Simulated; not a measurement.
# CMn2Ge2Ru, BLYP: a self-consistent calculation at fixed positions

Program: an electronic-structure code (development build), plane waves with its own PAW datasets. The cell is a crystal's, with a point defect. It was generated, and needn't be a real material.

## Input

Lengths are in Å, energies in eV and positions fractional. Keys for the starting density, mixing and convergence are left out.

```yaml
crystal:
  lattice:
    - [-0.001134, 3.993826, 0.001449]
    - [4.018663, -0.001134, -0.000935]
    - [2.009995, 1.994441, -5.180526]
  atoms:
    - { symbol: C, position: [0.983674, 0.001509, 0.992473] }
    - { symbol: Mn, position: [0.795468, 0.273132, 0.471366] }
    - { symbol: Mn, position: [0.188198, 0.717869, 0.500873] }
    - { symbol: Ge, position: [0.387335, 0.326708, 0.234825] }
    - { symbol: Ge, position: [0.583252, 0.586752, 0.777592] }
    - { symbol: Ru, position: [0.961022, 0.547356, 0.040917] }
kpoints:
  mp_grid: { grid: [5, 5, 4], shift: [0.5, 0.5, 0.0] }
magnetization:
  spin_polarized: false
scf:
  occupations: { method: fermi_dirac }
  lower_state_search: "off"
hamiltonian:
  pseudopotentials: { kind: paw }
  xc: blyp
basis:
  ecutwfc: 420
```

## Result

- Free energy: -22559.6464 eV per cell, -3759.9411 eV per atom (its zero depends on the PAW datasets)
- Energy extrapolated to zero smearing: -22559.5008 eV per cell
- Valence electrons: 78
- k-points at the start of the run: 51
- Spin: not polarised

Electrons near each atom are the smooth valence density's integral over a sphere (radii in Å: C 1.06, Mn 1.40, Ge 1.40, Ru 1.40). The spheres may overlap, only waves up to 11 Å⁻¹ are summed, and the values aren't ionic charges.

| Atom | Electrons |
|---|---|
| C 1 | 3.78 |
| Mn 2 | 15.01 |
| Mn 3 | 14.68 |
| Ge 4 | 13.93 |
| Ge 5 | 13.47 |
| Ru 6 | 16.29 |

Long-wave Fourier components of the smooth valence density, as its integral over the cell times exp(-iG·r), in electrons:

| h k l | d, Å | Re | Im |
|---|---|---|---|
| 0 0 1 | 5.181 | -6.61 | -5.65 |
| 0 1 1 | 3.747 | -22.2 | 2.31 |
| 0 1 0 | 3.746 | -26.5 | -0.73 |
| 1 0 0 | 3.728 | 4.10 | 1.84 |
| 1 0 1 | 3.726 | -6.15 | -1.28 |
| 1 -1 0 | 2.834 | -7.44 | -8.33 |
| 1 1 1 | 2.832 | -6.93 | 6.11 |
| 0 1 2 | 2.620 | 4.64 | 8.04 |
| 0 1 -1 | 2.619 | 9.30 | 3.46 |
| 1 0 -1 | 2.613 | 9.52 | 5.52 |
| 1 0 2 | 2.611 | 24.2 | -1.01 |
| 0 0 2 | 2.590 | 10.3 | 0.65 |
| 1 -1 -1 | 2.487 | 19.6 | -7.50 |
| 1 1 0 | 2.485 | 11.9 | 2.65 |

This state isn't known to be the ground state.
